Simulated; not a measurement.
# In3RbF12, a composed functional: a self-consistent calculation at fixed positions

Program: an electronic-structure code (development build), plane waves with its own PAW datasets. The cell is a crystal's, with a point defect. It was generated, and needn't be a real material.

## Input

Lengths are in Å, energies in eV and positions fractional. Keys for the starting density, mixing and convergence are left out.

```yaml
crystal:
  lattice:
    - [6.29908, 0.011227, -0.044009]
    - [0.012112, 6.751716, -0.020563]
    - [-0.030444, -0.013185, 4.340218]
  atoms:
    - { symbol: In, position: [0.36976, 0.25282, 0.053273] }
    - { symbol: In, position: [0.133734, 0.749152, 0.55889] }
    - { symbol: In, position: [0.861892, 0.249445, 0.431014] }
    - { symbol: Rb, position: [0.633042, 0.749666, 0.934901] }
    - { symbol: F, position: [0.523771, 0.246912, 0.589661] }
    - { symbol: F, position: [0.972061, 0.745464, 0.08517] }
    - { symbol: F, position: [0.031572, 0.251393, 0.905252] }
    - { symbol: F, position: [0.477825, 0.7553, 0.407132] }
    - { symbol: F, position: [0.166083, 0.067411, 0.372162] }
    - { symbol: F, position: [0.340368, 0.93504, 0.881329] }
    - { symbol: F, position: [0.665686, 0.435002, 0.127525] }
    - { symbol: F, position: [0.829863, 0.565029, 0.62943] }
    - { symbol: F, position: [0.833975, 0.926133, 0.627925] }
    - { symbol: F, position: [0.661305, 0.065922, 0.123729] }
    - { symbol: F, position: [0.331259, 0.562356, 0.865778] }
    - { symbol: F, position: [0.165495, 0.43826, 0.390608] }
kpoints:
  mp_grid: { grid: [3, 3, 4], shift: [0.0, 0.5, 0.0] }
magnetization:
  spin_polarized: false
scf:
  occupations: { method: fermi_dirac }
  lower_state_search: "off"
hamiltonian:
  pseudopotentials: { kind: paw }
  xc: { exchange: { slater: 0.63, b88: 0.37 }, correlation: vwn5 }
basis:
  ecutwfc: 420
```

## Result

- Free energy: -29474.6764 eV per cell, -1842.1673 eV per atom (its zero depends on the PAW datasets)
- Energy extrapolated to zero smearing: -29474.5301 eV per cell
- Valence electrons: 132
- k-points at the start of the run: 19
- Spin: not polarised

Electrons near each atom are the smooth valence density's integral over a sphere (radii in Å: In 1.40, Rb 1.40, F 0.96). The spheres may overlap, only waves up to 11 Å⁻¹ are summed, and the values aren't ionic charges.

| Atom | Electrons |
|---|---|
| In 1 | 11.20 |
| In 2 | 11.19 |
| In 3 | 11.19 |
| Rb 4 | 7.82 |
| F 5 | 6.68 |
| F 6 | 6.63 |
| F 7 | 6.67 |
| F 8 | 6.60 |
| F 9 | 6.68 |
| F 10 | 6.66 |
| F 11 | 6.68 |
| F 12 | 6.65 |
| F 13 | 6.65 |
| F 14 | 6.68 |
| F 15 | 6.67 |
| F 16 | 6.68 |

Long-wave Fourier components of the smooth valence density, as its integral over the cell times exp(-iG·r), in electrons:

| h k l | d, Å | Re | Im |
|---|---|---|---|
| 0 1 0 | 6.752 | -0.44 | -3.48 |
| 1 0 0 | 6.299 | 1.46 | -2.38 |
| 1 1 0 | 4.614 | 1.15 | 3.03 |
| 1 -1 0 | 4.598 | -2.85 | -2.76 |
| 0 0 1 | 4.340 | -3.20 | -0.47 |
| 0 1 -1 | 3.661 | 12.6 | -2.63 |
| 0 1 1 | 3.641 | -11.7 | -4.28 |
| 1 0 -1 | 3.597 | -17.9 | -2.92 |
| 1 0 1 | 3.551 | -14.1 | -1.22 |
| 0 2 0 | 3.376 | -20.8 | 0.26 |
| 1 1 -1 | 3.184 | -9.51 | 2.22 |
| 1 -1 -1 | 3.166 | 10.8 | -2.95 |
| 2 0 0 | 3.149 | -3.57 | 2.59 |
| 1 -1 1 | 3.146 | 11.4 | -2.30 |

This state isn't known to be the ground state.
